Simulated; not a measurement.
# ErZn3, PBE: a self-consistent calculation at fixed positions

Program: an electronic-structure code (development build), plane waves with its own PAW datasets. The cell is a known structure type with other elements put in, at an estimated volume. It was generated, and needn't be a real material.

## Input

Lengths are in Å, energies in eV and positions fractional. Keys for the starting density, mixing and convergence are left out.

```yaml
crystal:
  lattice:
    - [3.97452, 0.0, 0.0]
    - [0.0, 3.97452, 0.0]
    - [0.0, 0.0, 3.97452]
  atoms:
    - { symbol: Er, position: [0.0, 0.0, 0.0] }
    - { symbol: Zn, position: [0.0, 0.5, 0.5] }
    - { symbol: Zn, position: [0.5, 0.0, 0.5] }
    - { symbol: Zn, position: [0.5, 0.5, 0.0] }
kpoints:
  mp_grid: { grid: [5, 5, 5], shift: [0.5, 0.5, 0.5] }
magnetization:
  spin_polarized: false
scf:
  occupations: { method: fermi_dirac }
  lower_state_search: "off"
hamiltonian:
  pseudopotentials: { kind: paw }
  xc: pbe
basis:
  ecutwfc: 420
```

## Result

- Free energy: -22043.0435 eV per cell, -5510.7609 eV per atom (its zero depends on the PAW datasets)
- Energy extrapolated to zero smearing: -22042.7716 eV per cell
- Valence electrons: 58
- k-points at the start of the run: 10
- Spin: not polarised

Electrons near each atom are the smooth valence density's integral over a sphere (radii in Å: Er 1.40, Zn 1.40). The spheres may overlap, only waves up to 11 Å⁻¹ are summed, and the values aren't ionic charges.

| Atom | Electrons |
|---|---|
| Er 1 | 20.29 |
| Zn 2 | 11.40 |
| Zn 3 | 11.40 |
| Zn 4 | 11.40 |

Long-wave Fourier components of the smooth valence density, as its integral over the cell times exp(-iG·r), in electrons:

| h k l | d, Å | Re | Im |
|---|---|---|---|
| 0 0 1 | 3.974 | 7.36 | 0.00 |
| 0 1 0 | 3.974 | 7.36 | 0.00 |
| 1 0 0 | 3.974 | 7.36 | 0.00 |
| 0 1 1 | 2.810 | 5.77 | 0.00 |
| 0 1 -1 | 2.810 | 5.77 | 0.00 |
| 1 0 1 | 2.810 | 5.77 | 0.00 |
| 1 0 -1 | 2.810 | 5.77 | 0.00 |
| 1 1 0 | 2.810 | 5.77 | 0.00 |
| 1 -1 0 | 2.810 | 5.77 | 0.00 |
| 1 1 1 | 2.295 | 32.9 | 0.00 |
| 1 1 -1 | 2.295 | 32.9 | 0.00 |
| 1 -1 1 | 2.295 | 32.9 | 0.00 |
| 1 -1 -1 | 2.295 | 32.9 | 0.00 |
| 0 0 2 | 1.987 | 29.1 | 0.00 |

This state isn't known to be the ground state.
